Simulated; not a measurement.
# CuHg2Li, PBE with spin-orbit coupling: a self-consistent calculation at fixed positions

Program: an electronic-structure code (development build), plane waves with its own PAW datasets. The cell is a known structure type with other elements put in, then strained and with its atoms displaced. It was generated, and needn't be a real material.

## Input

Lengths are in Å, energies in eV and positions fractional. Keys for the starting density, mixing and convergence are left out.

```yaml
crystal:
  lattice:
    - [0.014467, 3.07746, 3.100989]
    - [3.142502, 0.010893, 3.104563]
    - [3.148574, 3.087105, 0.004821]
  atoms:
    - { symbol: Cu, position: [0.497695, 0.512436, 0.48603] }
    - { symbol: Hg, position: [0.747889, 0.766696, 0.75459] }
    - { symbol: Hg, position: [0.999622, 0.009446, 0.999842] }
    - { symbol: Li, position: [0.250091, 0.268486, 0.241598] }
kpoints:
  mp_grid: { grid: [5, 5, 5], shift: [0.0, 0.0, 0.0] }
magnetization:
  noncollinear: true
  spin_orbit: true
scf:
  occupations: { method: fermi_dirac }
hamiltonian:
  pseudopotentials: { kind: paw_fr }
  xc: pbe
basis:
  ecutwfc: 420
```

## Result

- Free energy: -34538.1245 eV per cell, -8634.5311 eV per atom (its zero depends on the PAW datasets)
- Energy extrapolated to zero smearing: -34538.1074 eV per cell
- Valence electrons: 62
- k-points at the start of the run: 63
- Spin: spinor wavefunctions, with every site's spin moment under 0.01 μB

Electrons near each atom are the smooth valence density's integral over a sphere (radii in Å: Cu 1.40, Hg 1.40, Li 1.40). The spheres may overlap, only waves up to 11 Å⁻¹ are summed, and the values aren't ionic charges.

| Atom | Electrons |
|---|---|
| Cu 1 | 18.55 |
| Hg 2 | 18.88 |
| Hg 3 | 18.89 |
| Li 4 | 2.97 |

Long-wave Fourier components of the smooth valence density, as its integral over the cell times exp(-iG·r), in electrons:

| h k l | d, Å | Re | Im |
|---|---|---|---|
| 1 1 1 | 3.597 | -3.03 | -13.2 |
| 0 0 1 | 3.589 | -0.86 | 10.8 |
| 0 1 0 | 3.580 | -0.19 | 12.4 |
| 1 0 0 | 3.575 | -1.65 | 11.9 |
| 0 1 1 | 3.138 | 13.1 | 1.24 |
| 1 1 0 | 3.100 | 12.9 | -0.27 |
| 1 0 1 | 3.077 | 12.8 | 1.65 |
| 1 2 1 | 2.208 | 31.3 | -3.95 |
| 1 1 2 | 2.204 | 31.4 | -0.46 |
| 1 0 -1 | 2.203 | 31.5 | -0.59 |
| 1 -1 0 | 2.190 | 31.2 | 2.89 |
| 2 1 1 | 2.184 | 31.2 | -1.04 |
| 0 1 -1 | 2.183 | 31.0 | -3.46 |
| 1 2 2 | 1.892 | -2.32 | 4.19 |

This state isn't known to be the ground state.
